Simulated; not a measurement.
# Ho4Br8, r2SCAN: a self-consistent calculation at fixed positions

Program: an electronic-structure code (development build), plane waves with its own PAW datasets. The cell is a known structure type with other elements put in, then strained and with its atoms displaced. It was generated, and needn't be a real material.

## Input

Lengths are in Å, energies in eV and positions fractional. Keys for the starting density, mixing and convergence are left out.

```yaml
crystal:
  lattice:
    - [8.150666, -0.035298, 0.040239]
    - [-0.019986, 4.363844, 0.10377]
    - [0.047096, 0.214505, 9.338224]
  atoms:
    - { symbol: Ho, position: [0.7067, 0.738312, 0.369603] }
    - { symbol: Ho, position: [0.750836, 0.21356, 0.878783] }
    - { symbol: Ho, position: [0.240506, 0.710163, 0.140694] }
    - { symbol: Ho, position: [0.296463, 0.222636, 0.628941] }
    - { symbol: Br, position: [0.039523, 0.243218, 0.343605] }
    - { symbol: Br, position: [0.4819, 0.765727, 0.838986] }
    - { symbol: Br, position: [0.531088, 0.234047, 0.182614] }
    - { symbol: Br, position: [0.96326, 0.740314, 0.67762] }
    - { symbol: Br, position: [0.631015, 0.249248, 0.551439] }
    - { symbol: Br, position: [0.854607, 0.726289, 0.079248] }
    - { symbol: Br, position: [0.136073, 0.262398, 0.942154] }
    - { symbol: Br, position: [0.347054, 0.746047, 0.437605] }
kpoints:
  mp_grid: { grid: [3, 4, 2], shift: [0.0, 0.5, 0.0] }
magnetization:
  spin_polarized: false
scf:
  occupations: { method: gaussian, width: 0.0298 }
hamiltonian:
  pseudopotentials: { kind: paw }
  xc: r2scan
basis:
  ecutwfc: 500
```

## Result

- Free energy: -67677.8965 eV per cell, -5639.8247 eV per atom (its zero depends on the PAW datasets)
- Energy extrapolated to zero smearing: -67677.8377 eV per cell
- Valence electrons: 140
- k-points at the start of the run: 12
- Spin: not polarised

Electrons near each atom are the smooth valence density's integral over a sphere (radii in Å: Ho 1.40, Br 1.40). The spheres may overlap, only waves up to 11 Å⁻¹ are summed, and the values aren't ionic charges.

| Atom | Electrons |
|---|---|
| Ho 1 | 18.93 |
| Ho 2 | 18.86 |
| Ho 3 | 18.88 |
| Ho 4 | 18.92 |
| Br 5 | 6.11 |
| Br 6 | 6.14 |
| Br 7 | 6.15 |
| Br 8 | 6.10 |
| Br 9 | 6.27 |
| Br 10 | 6.21 |
| Br 11 | 6.18 |
| Br 12 | 6.26 |

Long-wave Fourier components of the smooth valence density, as its integral over the cell times exp(-iG·r), in electrons:

| h k l | d, Å | Re | Im |
|---|---|---|---|
| 0 0 1 | 9.330 | -1.01 | -2.95 |
| 1 0 0 | 8.150 | -9.52 | 0.24 |
| 1 0 1 | 6.170 | 8.84 | 1.71 |
| 1 0 -1 | 6.107 | 11.6 | 2.94 |
| 0 0 2 | 4.665 | -0.99 | 1.34 |
| 0 1 0 | 4.360 | 0.98 | 0.07 |
| 2 0 0 | 4.075 | -46.5 | -2.41 |
| 1 0 2 | 4.067 | -49.7 | 1.46 |
| 1 0 -2 | 4.031 | 50.1 | 3.48 |
| 0 1 1 | 4.023 | 35.9 | 7.63 |
| 0 1 -1 | 3.881 | -38.1 | -8.75 |
| 1 -1 0 | 3.860 | -2.00 | 2.28 |
| 1 1 0 | 3.830 | -2.24 | 4.82 |
| 2 0 1 | 3.749 | -15.9 | 1.15 |

This state isn't known to be the ground state.
